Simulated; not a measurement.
# BeNi, r2SCAN: a self-consistent calculation at fixed positions

Program: an electronic-structure code (development build), plane waves with its own PAW datasets. The cell is a known structure type with other elements put in, at an estimated volume. It was generated, and needn't be a real material.

## Input

Lengths are in Å, energies in eV and positions fractional. Keys for the starting density, mixing and convergence are left out.

```yaml
crystal:
  lattice:
    - [2.576419, 0.0, 0.0]
    - [0.0, 2.576419, 0.0]
    - [0.0, 0.0, 2.576419]
  atoms:
    - { symbol: Be, position: [0.0, 0.0, 0.0] }
    - { symbol: Ni, position: [0.5, 0.5, 0.5] }
kpoints:
  mp_grid: { grid: [7, 7, 7], shift: [0.0, 0.0, 0.0] }
magnetization:
  spin_polarized: false
scf:
  occupations: { method: fermi_dirac, width: 0.0104 }
  lower_state_search: "off"
hamiltonian:
  pseudopotentials: { kind: paw }
  xc: r2scan
basis:
  ecutwfc: 500
```

## Result

- Free energy: -5939.5387 eV per cell, -2969.7693 eV per atom (its zero depends on the PAW datasets)
- Energy extrapolated to zero smearing: -5939.5380 eV per cell
- Valence electrons: 20
- k-points at the start of the run: 20
- Spin: not polarised

Electrons near each atom are the smooth valence density's integral over a sphere (radii in Å: Be 1.31, Ni 1.38). The spheres may overlap, only waves up to 11 Å⁻¹ are summed, and the values aren't ionic charges.

| Atom | Electrons |
|---|---|
| Be 1 | 2.63 |
| Ni 2 | 18.28 |

Long-wave Fourier components of the smooth valence density, as its integral over the cell times exp(-iG·r), in electrons:

| h k l | d, Å | Re | Im |
|---|---|---|---|
| 0 0 1 | 2.576 | -12.2 | 0.00 |
| 0 1 0 | 2.576 | -12.2 | 0.00 |
| 1 0 0 | 2.576 | -12.2 | 0.00 |
| 0 1 1 | 1.822 | 9.59 | 0.00 |
| 0 1 -1 | 1.822 | 9.59 | 0.00 |
| 1 0 1 | 1.822 | 9.59 | 0.00 |
| 1 0 -1 | 1.822 | 9.59 | 0.00 |
| 1 1 0 | 1.822 | 9.59 | 0.00 |
| 1 -1 0 | 1.822 | 9.59 | 0.00 |
| 1 1 1 | 1.488 | -7.81 | 0.00 |
| 1 1 -1 | 1.488 | -7.81 | 0.00 |
| 1 -1 1 | 1.488 | -7.81 | 0.00 |
| 1 -1 -1 | 1.488 | -7.81 | 0.00 |
| 0 0 2 | 1.288 | 6.26 | 0.00 |

This state isn't known to be the ground state.
